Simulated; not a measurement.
# Ag6Te4Cs2, PBE: a self-consistent calculation at fixed positions

Program: an electronic-structure code (development build), plane waves with its own PAW datasets. The cell is a known structure type with other elements put in, then strained and with its atoms displaced. It was generated, and needn't be a real material.

## Input

Lengths are in Å, energies in eV and positions fractional. Keys for the starting density, mixing and convergence are left out.

```yaml
crystal:
  lattice:
    - [0.003784, 4.737733, -4.3e-05]
    - [9.039357, -2.361676, -0.018877]
    - [3.714785, 0.003019, -8.677514]
  atoms:
    - { symbol: Ag, position: [0.708408, 0.387743, 0.540409] }
    - { symbol: Ag, position: [0.287144, 0.615034, 0.463259] }
    - { symbol: Te, position: [0.527879, 0.040058, 0.77309] }
    - { symbol: Te, position: [0.476621, 0.96906, 0.230101] }
    - { symbol: Te, position: [0.190004, 0.404115, 0.288846] }
    - { symbol: Te, position: [0.781104, 0.59202, 0.699562] }
    - { symbol: Ag, position: [0.064275, 0.141856, 0.579918] }
    - { symbol: Ag, position: [0.930863, 0.869281, 0.394612] }
    - { symbol: Cs, position: [0.134174, 0.265523, 0.9486] }
    - { symbol: Cs, position: [0.855129, 0.730138, 0.044269] }
    - { symbol: Ag, position: [0.587551, 0.17151, 0.377519] }
    - { symbol: Ag, position: [0.395196, 0.831996, 0.62991] }
kpoints:
  mp_grid: { grid: [4, 2, 2], shift: [0.0, 0.0, 0.0] }
magnetization:
  spin_polarized: false
scf:
  occupations: { method: cold, width: 0.0309 }
  lower_state_search: "off"
hamiltonian:
  pseudopotentials: { kind: paw }
  xc: pbe
basis:
  ecutwfc: 420
```

## Result

- Free energy: -84809.2571 eV per cell, -7067.4381 eV per atom (its zero depends on the PAW datasets)
- Energy extrapolated to zero smearing: -84809.2571 eV per cell
- Valence electrons: 196
- k-points at the start of the run: 12
- Spin: not polarised

Electrons near each atom are the smooth valence density's integral over a sphere (radii in Å: Ag 1.40, Te 1.40, Cs 1.40). The spheres may overlap, only waves up to 11 Å⁻¹ are summed, and the values aren't ionic charges.

| Atom | Electrons |
|---|---|
| Ag 1 | 17.95 |
| Ag 2 | 17.91 |
| Te 3 | 14.12 |
| Te 4 | 14.15 |
| Te 5 | 14.07 |
| Te 6 | 14.07 |
| Ag 7 | 17.98 |
| Ag 8 | 17.99 |
| Cs 9 | 6.69 |
| Cs 10 | 6.69 |
| Ag 11 | 17.99 |
| Ag 12 | 17.95 |

Long-wave Fourier components of the smooth valence density, as its integral over the cell times exp(-iG·r), in electrons:

| h k l | d, Å | Re | Im |
|---|---|---|---|
| 0 0 1 | 8.670 | -79.7 | -1.42 |
| 0 1 0 | 8.304 | 16.3 | -1.93 |
| 0 1 1 | 7.711 | -3.08 | -0.41 |
| 0 1 -1 | 5.077 | 9.92 | 3.34 |
| 0 1 2 | 4.675 | -8.99 | 1.19 |
| 1 0 0 | 4.558 | -15.5 | 0.14 |
| 1 -1 0 | 4.554 | -23.8 | -0.35 |
| 0 2 1 | 4.502 | 24.1 | 0.62 |
| 0 0 2 | 4.335 | 3.14 | 0.69 |
| 1 0 1 | 4.228 | -8.69 | -3.04 |
| 1 -1 -1 | 4.225 | -0.35 | 2.11 |
| 0 2 0 | 4.152 | 4.81 | -0.67 |
| 1 0 -1 | 3.865 | 13.1 | 3.70 |
| 1 -1 1 | 3.863 | 20.6 | -0.85 |

This state isn't known to be the ground state.
